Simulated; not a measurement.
# Sr3Pb2As4, PBE: a self-consistent calculation at fixed positions

Program: an electronic-structure code (development build), plane waves with its own PAW datasets. The cell is a known structure type with other elements put in, at an estimated volume. It was generated, and needn't be a real material.

## Input

Lengths are in Å, energies in eV and positions fractional. Keys for the starting density, mixing and convergence are left out.

```yaml
crystal:
  lattice:
    - [0.0, 4.64263, 0.0]
    - [8.60946, -2.321315, 0.0]
    - [2.794011, 0.0, -6.808431]
  atoms:
    - { symbol: Sr, position: [0.14204, 0.28408, 0.42266] }
    - { symbol: Sr, position: [0.85796, 0.71592, 0.57734] }
    - { symbol: Sr, position: [0.0, 0.0, 0.0] }
    - { symbol: Pb, position: [0.33048, 0.66096, 0.97133] }
    - { symbol: Pb, position: [0.66952, 0.33904, 0.02867] }
    - { symbol: As, position: [0.20742, 0.41484, 0.80824] }
    - { symbol: As, position: [0.79258, 0.58516, 0.19176] }
    - { symbol: As, position: [0.49436, 0.98872, 0.67463] }
    - { symbol: As, position: [0.50564, 0.01128, 0.32537] }
kpoints:
  mp_grid: { grid: [4, 3, 3], shift: [0.5, 0.0, 0.0] }
magnetization:
  spin_polarized: false
scf:
  occupations: { method: fermi_dirac }
  lower_state_search: "off"
hamiltonian:
  pseudopotentials: { kind: paw }
  xc: pbe
basis:
  ecutwfc: 420
```

## Result

- Free energy: -53874.9450 eV per cell, -5986.1050 eV per atom (its zero depends on the PAW datasets)
- Energy extrapolated to zero smearing: -53874.8967 eV per cell
- Valence electrons: 118
- k-points at the start of the run: 18
- Spin: not polarised

Electrons near each atom are the smooth valence density's integral over a sphere (radii in Å: Sr 1.40, Pb 1.40, As 1.40). The spheres may overlap, only waves up to 11 Å⁻¹ are summed, and the values aren't ionic charges.

| Atom | Electrons |
|---|---|
| Sr 1 | 7.97 |
| Sr 2 | 7.97 |
| Sr 3 | 8.00 |
| Pb 4 | 12.14 |
| Pb 5 | 12.14 |
| As 6 | 14.08 |
| As 7 | 14.08 |
| As 8 | 14.02 |
| As 9 | 14.02 |

Long-wave Fourier components of the smooth valence density, as its integral over the cell times exp(-iG·r), in electrons:

| h k l | d, Å | Re | Im |
|---|---|---|---|
| 0 1 0 | 7.965 | -4.49 | 0.00 |
| 0 0 1 | 6.808 | 14.9 | 0.00 |
| 0 1 1 | 6.546 | -21.9 | 0.00 |
| 1 0 0 | 4.457 | -13.2 | 0.00 |
| 1 -1 0 | 4.457 | -13.2 | 0.00 |
| 0 1 -1 | 4.413 | -21.5 | 0.00 |
| 0 2 1 | 4.202 | -16.0 | 0.00 |
| 0 2 0 | 3.982 | 21.5 | 0.00 |
| 1 0 1 | 3.925 | 23.7 | 0.00 |
| 1 -1 -1 | 3.925 | 23.7 | 0.00 |
| 0 1 2 | 3.675 | 9.41 | 0.00 |
| 1 0 -1 | 3.560 | -16.3 | 0.00 |
| 1 -1 1 | 3.560 | -16.3 | 0.00 |
| 1 1 0 | 3.495 | -24.8 | 0.00 |

This state isn't known to be the ground state.
